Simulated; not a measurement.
# C3H4, B3LYP: a self-consistent calculation at fixed positions

Program: an electronic-structure code (development build), plane waves with its own PAW datasets. The system is an isolated atom, molecule or cluster in a periodic box.

## Input

Lengths are in Å, energies in eV and positions fractional. Keys for the starting density, mixing and convergence are left out.

```yaml
crystal:
  lattice:
    - [13.276674, 0.0, 0.0]
    - [0.0, 13.888177, 0.0]
    - [0.0, 0.0, 12.379443]
  atoms:
    - { symbol: C, position: [0.543095831, 0.428458618, 0.503920022] }
    - { symbol: C, position: [0.478836319, 0.512397032, 0.464421294] }
    - { symbol: C, position: [0.427615559, 0.580164387, 0.43526607] }
    - { symbol: H, position: [0.508356501, 0.364325262, 0.476506879] }
    - { symbol: H, position: [0.543513654, 0.431037468, 0.591272924] }
    - { symbol: H, position: [0.61889449, 0.436895908, 0.473128983] }
    - { symbol: H, position: [0.38110551, 0.635674738, 0.408727076] }
kpoints:
  mp_grid: { grid: [1, 1, 1], shift: [0, 0, 0] }
magnetization:
  spin_polarized: false
scf:
  occupations: { method: fermi_dirac }
hamiltonian:
  pseudopotentials: { kind: paw }
  xc: b3lyp
basis:
  ecutwfc: 420
```

## Result

- Free energy: -819.4420 eV per cell, -117.0631 eV per atom (its zero depends on the PAW datasets)
- Valence electrons: 16
- k-points at the start of the run: 1
- Spin: not polarised

Electrons near each atom are the smooth valence density's integral over a sphere (radii in Å: C 1.06, H 0.66). The spheres may overlap, only waves up to 11 Å⁻¹ are summed, and the values aren't ionic charges.

| Atom | Electrons |
|---|---|
| C 1 | 4.64 |
| C 2 | 4.48 |
| C 3 | 4.52 |
| H 4 | 0.91 |
| H 5 | 0.88 |
| H 6 | 0.88 |
| H 7 | 0.90 |

Long-wave Fourier components of the smooth valence density, as its integral over the cell times exp(-iG·r), in electrons:

| h k l | d, Å | Re | Im |
|---|---|---|---|
| 0 1 0 | 13.888 | -13.9 | -0.23 |
| 1 0 0 | 13.277 | -14.5 | -0.91 |
| 0 0 1 | 12.379 | -14.7 | -2.62 |
| 1 1 0 | 9.597 | 14.7 | 1.10 |
| 1 -1 0 | 9.597 | 10.5 | 0.26 |
| 0 1 1 | 9.241 | 14.1 | 2.64 |
| 0 1 -1 | 9.241 | 11.6 | -1.78 |
| 1 0 1 | 9.054 | 12.2 | 2.92 |
| 1 0 -1 | 9.054 | 14.5 | -1.57 |
| 1 1 1 | 7.585 | -13.7 | -3.49 |
| 1 1 -1 | 7.585 | -13.5 | 1.36 |
| 1 -1 1 | 7.585 | -7.81 | -1.34 |
| 1 -1 -1 | 7.585 | -11.8 | 1.48 |
| 0 2 0 | 6.944 | 8.84 | 0.45 |

This state isn't known to be the ground state.
